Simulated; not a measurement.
# CsSbF6, PBE: a self-consistent calculation at fixed positions

Program: an electronic-structure code (development build), plane waves with its own PAW datasets. The cell is strained, with displaced atoms. It was generated, and needn't be a real material.

## Input

Lengths are in Å, energies in eV and positions fractional. Keys for the starting density, mixing and convergence are left out.

```yaml
crystal:
  lattice:
    - [3.998418, 2.327876, 2.801893]
    - [-3.99536, 2.322512, 2.80195]
    - [-0.003117, -4.624113, 2.78015]
  atoms:
    - { symbol: Cs, position: [0.498682, 0.469463, 0.518784] }
    - { symbol: Sb, position: [0.996788, 0.022944, 0.017733] }
    - { symbol: F, position: [0.203059, 0.294832, 0.889544] }
    - { symbol: F, position: [0.924618, 0.18674, 0.287386] }
    - { symbol: F, position: [0.263388, 0.907127, 0.186363] }
    - { symbol: F, position: [0.800249, 0.720393, 0.08975] }
    - { symbol: F, position: [0.09589, 0.840679, 0.735613] }
    - { symbol: F, position: [0.743658, 0.106781, 0.791075] }
kpoints:
  mp_grid: { grid: [4, 4, 4], shift: [0.0, 0.0, 0.5] }
magnetization:
  spin_polarized: false
scf:
  occupations: { method: fermi_dirac }
  lower_state_search: "off"
hamiltonian:
  pseudopotentials: { kind: paw }
  xc: pbe
basis:
  ecutwfc: 420
```

## Result

- Free energy: -17008.1427 eV per cell, -2126.0178 eV per atom (its zero depends on the PAW datasets)
- Energy extrapolated to zero smearing: -17008.1427 eV per cell
- Valence electrons: 66
- k-points at the start of the run: 32
- Spin: not polarised

Electrons near each atom are the smooth valence density's integral over a sphere (radii in Å: Cs 1.40, Sb 1.40, F 0.96). The spheres may overlap, only waves up to 11 Å⁻¹ are summed, and the values aren't ionic charges.

| Atom | Electrons |
|---|---|
| Cs 1 | 6.68 |
| Sb 2 | 14.85 |
| F 3 | 6.71 |
| F 4 | 6.85 |
| F 5 | 6.79 |
| F 6 | 6.71 |
| F 7 | 6.76 |
| F 8 | 6.76 |

Long-wave Fourier components of the smooth valence density, as its integral over the cell times exp(-iG·r), in electrons:

| h k l | d, Å | Re | Im |
|---|---|---|---|
| 1 0 0 | 5.351 | 20.2 | -0.62 |
| 0 1 0 | 5.348 | 19.4 | -3.61 |
| 0 0 1 | 5.334 | 18.5 | 0.64 |
| 1 0 -1 | 4.011 | 14.4 | 1.05 |
| 0 1 -1 | 4.006 | 11.7 | 2.39 |
| 1 -1 0 | 3.997 | 16.9 | 0.97 |
| 1 1 0 | 3.599 | 18.2 | -1.62 |
| 0 1 1 | 3.582 | 16.7 | -0.01 |
| 1 0 1 | 3.581 | 16.2 | -1.92 |
| 1 1 -1 | 3.217 | 11.4 | -1.85 |
| 1 -1 -1 | 3.200 | 11.5 | 1.09 |
| 1 -1 1 | 3.197 | 10.9 | 0.39 |
| 1 1 1 | 2.795 | -15.9 | -0.69 |
| 2 0 0 | 2.676 | -3.47 | 0.35 |

This state isn't known to be the ground state.
